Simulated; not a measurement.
# Si2Ru2La2, PBEsol +U: a self-consistent calculation at fixed positions

Program: an electronic-structure code (development build), plane waves with its own PAW datasets. The cell is a known structure type with other elements put in, at an estimated volume. It was generated, and needn't be a real material.

## Input

Lengths are in Å, energies in eV and positions fractional. Keys for the starting density, mixing and convergence are left out.

```yaml
crystal:
  lattice:
    - [4.23582154, 0.0, 0.0]
    - [0.0, 4.23582154, 0.0]
    - [0.0, 0.0, 6.77042901]
  atoms:
    - { symbol: Si, position: [0.25, 0.25, 0.175] }
    - { symbol: Si, position: [0.75, 0.75, 0.825] }
    - { symbol: Ru, position: [0.75, 0.25, 0.0], spin: 2, spin_axis: [-0.54487, -0.1583, -0.82345] }
    - { symbol: Ru, position: [0.25, 0.75, 0.0], spin: 2, spin_axis: [0.6403, -0.26416, 0.72128] }
    - { symbol: La, position: [0.25, 0.25, 0.679] }
    - { symbol: La, position: [0.75, 0.75, 0.321] }
kpoints:
  mp_grid: { grid: [4, 4, 3], shift: [0.0, 0.0, 0.0] }
magnetization:
  noncollinear: true
  spin_orbit: false
scf:
  occupations: { method: fermi_dirac, width: 0.067 }
hamiltonian:
  pseudopotentials: { kind: paw }
  xc: pbesol
  hubbard:
    projectors: all-electron-ortho-atomic
    sites: [{ species: Ru, l: d, u_eff: 0.58 }]
basis:
  ecutwfc: 420
```

## Result

- Free energy: -25202.2359 eV per cell, -4200.3726 eV per atom (its zero depends on the PAW datasets)
- Energy extrapolated to zero smearing: -25202.1944 eV per cell
- Valence electrons: 62
- k-points at the start of the run: 48
- Spin: spinor wavefunctions, with every site's spin moment under 0.01 μB

Electrons near each atom are the smooth valence density's integral over a sphere (radii in Å: Si 1.40, Ru 1.40, La 1.40). The spheres may overlap, only waves up to 11 Å⁻¹ are summed, and the values aren't ionic charges.

| Atom | Electrons |
|---|---|
| Si 1 | 3.80 |
| Si 2 | 3.80 |
| Ru 3 | 15.49 |
| Ru 4 | 15.49 |
| La 5 | 8.33 |
| La 6 | 8.33 |

Eigenvalues of the Hubbard occupation matrices (spin and orbital together):

- Ru 3 4d: 0.63 0.63 0.74 0.74 0.79 0.79 0.79 0.79 0.80 0.80
- Ru 4 4d: 0.63 0.63 0.74 0.74 0.79 0.79 0.79 0.79 0.80 0.80

Long-wave Fourier components of the smooth valence density, as its integral over the cell times exp(-iG·r), in electrons:

| h k l | d, Å | Re | Im |
|---|---|---|---|
| 0 0 1 | 6.770 | 24.2 | 0.00 |
| 0 1 1 | 3.591 | 6.52 | 0.00 |
| 0 1 -1 | 3.591 | -6.52 | 0.00 |
| 1 0 1 | 3.591 | 6.52 | 0.00 |
| 1 0 -1 | 3.591 | -6.52 | 0.00 |
| 0 0 2 | 3.385 | 13.3 | 0.00 |
| 1 1 0 | 2.995 | 9.19 | 0.00 |
| 1 -1 0 | 2.995 | -9.19 | 0.00 |
| 1 1 1 | 2.739 | 19.9 | 0.00 |
| 1 1 -1 | 2.739 | 19.9 | 0.00 |
| 1 -1 1 | 2.739 | -19.9 | 0.00 |
| 1 -1 -1 | 2.739 | -19.9 | 0.00 |
| 0 1 2 | 2.644 | -5.91 | 0.00 |
| 0 1 -2 | 2.644 | 5.91 | 0.00 |

This state isn't known to be the ground state.
